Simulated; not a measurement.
# Sn2W4, PBEsol: a self-consistent calculation at fixed positions

Program: an electronic-structure code (development build), plane waves with its own PAW datasets. The cell is a known structure type with other elements put in, at an estimated volume. It was generated, and needn't be a real material.

## Input

Lengths are in Å, energies in eV and positions fractional. Keys for the starting density, mixing and convergence are left out.

```yaml
crystal:
  lattice:
    - [-3.169019, 3.169019, 2.700041]
    - [3.169019, -3.169019, 2.700041]
    - [3.169019, 3.169019, -2.700041]
  atoms:
    - { symbol: Sn, position: [0.25, 0.25, 0.0] }
    - { symbol: Sn, position: [0.75, 0.75, 0.0] }
    - { symbol: W, position: [0.6692, 0.1692, 0.8384] }
    - { symbol: W, position: [0.1692, 0.3308, 0.5] }
    - { symbol: W, position: [0.3308, 0.8308, 0.1616] }
    - { symbol: W, position: [0.8308, 0.6692, 0.5] }
kpoints:
  mp_grid: { grid: [5, 5, 4], shift: [0.0, 0.0, 0.0] }
magnetization:
  spin_polarized: false
scf:
  occupations: { method: methfessel_paxton, width: 0.0266 }
  lower_state_search: "off"
hamiltonian:
  pseudopotentials: { kind: paw }
  xc: pbesol
basis:
  ecutwfc: 420
```

## Result

- Free energy: -52918.8182 eV per cell, -8819.8030 eV per atom (its zero depends on the PAW datasets)
- Energy extrapolated to zero smearing: -52918.8180 eV per cell
- Valence electrons: 84
- k-points at the start of the run: 33
- Spin: not polarised

Electrons near each atom are the smooth valence density's integral over a sphere (radii in Å: Sn 1.40, W 1.40). The spheres may overlap, only waves up to 11 Å⁻¹ are summed, and the values aren't ionic charges.

| Atom | Electrons |
|---|---|
| Sn 1 | 13.05 |
| Sn 2 | 13.05 |
| W 3 | 12.32 |
| W 4 | 12.32 |
| W 5 | 12.32 |
| W 6 | 12.32 |

Long-wave Fourier components of the smooth valence density, as its integral over the cell times exp(-iG·r), in electrons:

| h k l | d, Å | Re | Im |
|---|---|---|---|
| 0 0 1 | 4.482 | 11.5 | 0.00 |
| 1 -1 0 | 4.482 | 11.5 | 0.00 |
| 1 -1 -1 | 3.169 | 0.66 | 0.00 |
| 1 -1 1 | 3.169 | 0.66 | 0.00 |
| 1 1 -1 | 2.700 | 10.8 | 0.00 |
| 0 1 1 | 2.510 | 17.0 | 0.00 |
| 0 1 -2 | 2.510 | -17.0 | 0.00 |
| 1 0 1 | 2.510 | -17.0 | 0.00 |
| 1 0 -2 | 2.510 | 17.0 | 0.00 |
| 1 -2 0 | 2.510 | -17.0 | 0.00 |
| 1 -2 1 | 2.510 | 17.0 | 0.00 |
| 2 -1 0 | 2.510 | 17.0 | 0.00 |
| 2 -1 -1 | 2.510 | -17.0 | 0.00 |
| 0 2 -1 | 2.313 | -17.3 | 0.00 |

This state isn't known to be the ground state.
